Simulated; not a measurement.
# Cs2TiCl6, PBE0: a self-consistent calculation at fixed positions

Program: an electronic-structure code (development build), plane waves with its own PAW datasets. The cell is a known structure type with other elements put in, then strained and with its atoms displaced. It was generated, and needn't be a real material.

## Input

Lengths are in Å, energies in eV and positions fractional. Keys for the starting density, mixing and convergence are left out.

```yaml
crystal:
  lattice:
    - [0.054321, 5.14647, 5.139075]
    - [5.208265, 0.028869, 5.164526]
    - [5.231023, 5.19468, 0.006111]
  atoms:
    - { symbol: Cs, position: [0.239176, 0.324296, 0.190148] }
    - { symbol: Cs, position: [0.809537, 0.706124, 0.755147] }
    - { symbol: Ti, position: [0.054008, 0.985831, 0.974642] }
    - { symbol: Cl, position: [0.758656, 0.242073, 0.248168] }
    - { symbol: Cl, position: [0.231312, 0.766122, 0.219536] }
    - { symbol: Cl, position: [0.199212, 0.726822, 0.824388] }
    - { symbol: Cl, position: [0.807112, 0.181713, 0.764545] }
    - { symbol: Cl, position: [0.234021, 0.230754, 0.728358] }
    - { symbol: Cl, position: [0.719256, 0.782642, 0.226469] }
kpoints:
  mp_grid: { grid: [2, 2, 2], shift: [0, 0, 0] }
magnetization:
  spin_polarized: false
scf:
  occupations: { method: gaussian, width: 0.0449 }
hamiltonian:
  pseudopotentials: { kind: paw }
  xc: pbe0
basis:
  ecutwfc: 420
```

## Result

The hybrid ran on the mesh above. Its free energy and density were then corrected to a 3×3×3 mesh, by adding the change that a PBE run showed between the two meshes.

- Free energy: -20346.4256 eV per cell, -2260.7140 eV per atom (its zero depends on the PAW datasets)
- Valence electrons: 72
- k-points at the start of the run: 8
- Spin: not polarised

Electrons near each atom are the smooth valence density's integral over a sphere (radii in Å: Cs 1.40, Ti 1.40, Cl 1.28). The spheres may overlap, only waves up to 11 Å⁻¹ are summed, and the values aren't ionic charges.

| Atom | Electrons |
|---|---|
| Cs 1 | 6.73 |
| Cs 2 | 6.70 |
| Ti 3 | 11.04 |
| Cl 4 | 6.18 |
| Cl 5 | 6.29 |
| Cl 6 | 6.35 |
| Cl 7 | 6.25 |
| Cl 8 | 6.28 |
| Cl 9 | 6.19 |

Long-wave Fourier components of the smooth valence density, as the integral over the cell of the density times exp(-iG·r), in electrons:

| h k l | d, Å | Re | Im |
|---|---|---|---|
| 1 1 1 | 5.999 | 12.0 | -0.22 |
| 0 0 1 | 5.990 | 17.0 | 1.24 |
| 0 1 0 | 5.955 | 9.77 | 1.66 |
| 1 0 0 | 5.916 | 16.6 | -3.46 |
| 0 1 1 | 5.192 | 8.54 | 6.38 |
| 1 0 1 | 5.156 | 10.2 | 0.97 |
| 1 1 0 | 5.149 | 8.58 | 2.26 |
| 1 1 2 | 3.686 | 7.44 | 5.41 |
| 1 2 1 | 3.667 | 7.09 | -1.75 |
| 0 1 -1 | 3.650 | 6.13 | 0.94 |
| 1 0 -1 | 3.645 | 7.19 | -11.0 |
| 2 1 1 | 3.636 | 7.28 | -7.26 |
| 1 -1 0 | 3.631 | 6.48 | -0.28 |
| 1 2 2 | 3.144 | 6.75 | 2.11 |

This state isn't known to be the ground state.
